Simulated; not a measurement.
# Ag2N2Mn5, a composed functional: a self-consistent calculation at fixed positions

Program: an electronic-structure code (development build), plane waves with its own PAW datasets. The cell is a crystal's, with a point defect. It was generated, and needn't be a real material.

## Input

Lengths are in Å, energies in eV and positions fractional. Keys for the starting density, mixing and convergence are left out.

```yaml
crystal:
  lattice:
    - [7.923195, 0.094199, 0.135104]
    - [0.047099, 4.29045, -0.139075]
    - [0.067552, -0.139075, 3.785226]
  atoms:
    - { symbol: Ag, position: [0.008286, 0.017552, 0.979758] }
    - { symbol: Ag, position: [0.509735, 0.990975, 0.960859] }
    - { symbol: "N", position: [0.255083, 0.511804, 0.508742] }
    - { symbol: "N", position: [0.742334, 0.52819, 0.499359] }
    - { symbol: Mn, position: [0.484454, 0.485533, 0.499018] }
    - { symbol: Mn, position: [0.254766, 0.019715, 0.511719] }
    - { symbol: Mn, position: [0.750834, 0.988655, 0.527962] }
    - { symbol: Mn, position: [0.23579, 0.52075, 0.020206] }
    - { symbol: Mn, position: [0.746128, 0.508261, 0.998278] }
kpoints:
  mp_grid: { grid: [3, 4, 5], shift: [0.5, 0.5, 0.0] }
magnetization:
  spin_polarized: false
scf:
  occupations: { method: gaussian, width: 0.0391 }
  lower_state_search: "off"
hamiltonian:
  pseudopotentials: { kind: paw }
  xc: { exchange: { rpw86: 0.87, rpbe: 0.13 }, correlation: pbesol }
basis:
  ecutwfc: 420
```

## Result

- Free energy: -35679.7232 eV per cell, -3964.4137 eV per atom (its zero depends on the PAW datasets)
- Energy extrapolated to zero smearing: -35679.7174 eV per cell
- Valence electrons: 123
- k-points at the start of the run: 30
- Spin: not polarised

Electrons near each atom are the smooth valence density's integral over a sphere (radii in Å: Ag 1.40, N 1.02, Mn 1.40). The spheres may overlap, only waves up to 11 Å⁻¹ are summed, and the values aren't ionic charges.

| Atom | Electrons |
|---|---|
| Ag 1 | 18.10 |
| Ag 2 | 18.24 |
| N 3 | 5.05 |
| N 4 | 4.95 |
| Mn 5 | 14.94 |
| Mn 6 | 14.43 |
| Mn 7 | 14.50 |
| Mn 8 | 14.88 |
| Mn 9 | 14.89 |

Long-wave Fourier components of the smooth valence density, as its integral over the cell times exp(-iG·r), in electrons:

| h k l | d, Å | Re | Im |
|---|---|---|---|
| 1 0 0 | 7.918 | -13.8 | -1.16 |
| 0 1 0 | 4.282 | 10.2 | 0.68 |
| 2 0 0 | 3.959 | -14.2 | -3.00 |
| 1 1 0 | 3.806 | 8.80 | 0.05 |
| 0 0 1 | 3.777 | 9.16 | 7.07 |
| 1 -1 0 | 3.728 | 12.7 | 2.47 |
| 1 0 1 | 3.458 | 10.1 | -0.20 |
| 1 0 -1 | 3.362 | 15.1 | 3.13 |
| 2 1 0 | 2.943 | 21.4 | -5.44 |
| 0 1 -1 | 2.936 | 0.46 | -6.40 |
| 2 -1 0 | 2.872 | 20.0 | 2.00 |
| 2 0 1 | 2.783 | 19.9 | -4.56 |
| 1 -1 1 | 2.763 | -13.3 | 0.79 |
| 1 1 -1 | 2.743 | -7.39 | -2.02 |

This state isn't known to be the ground state.
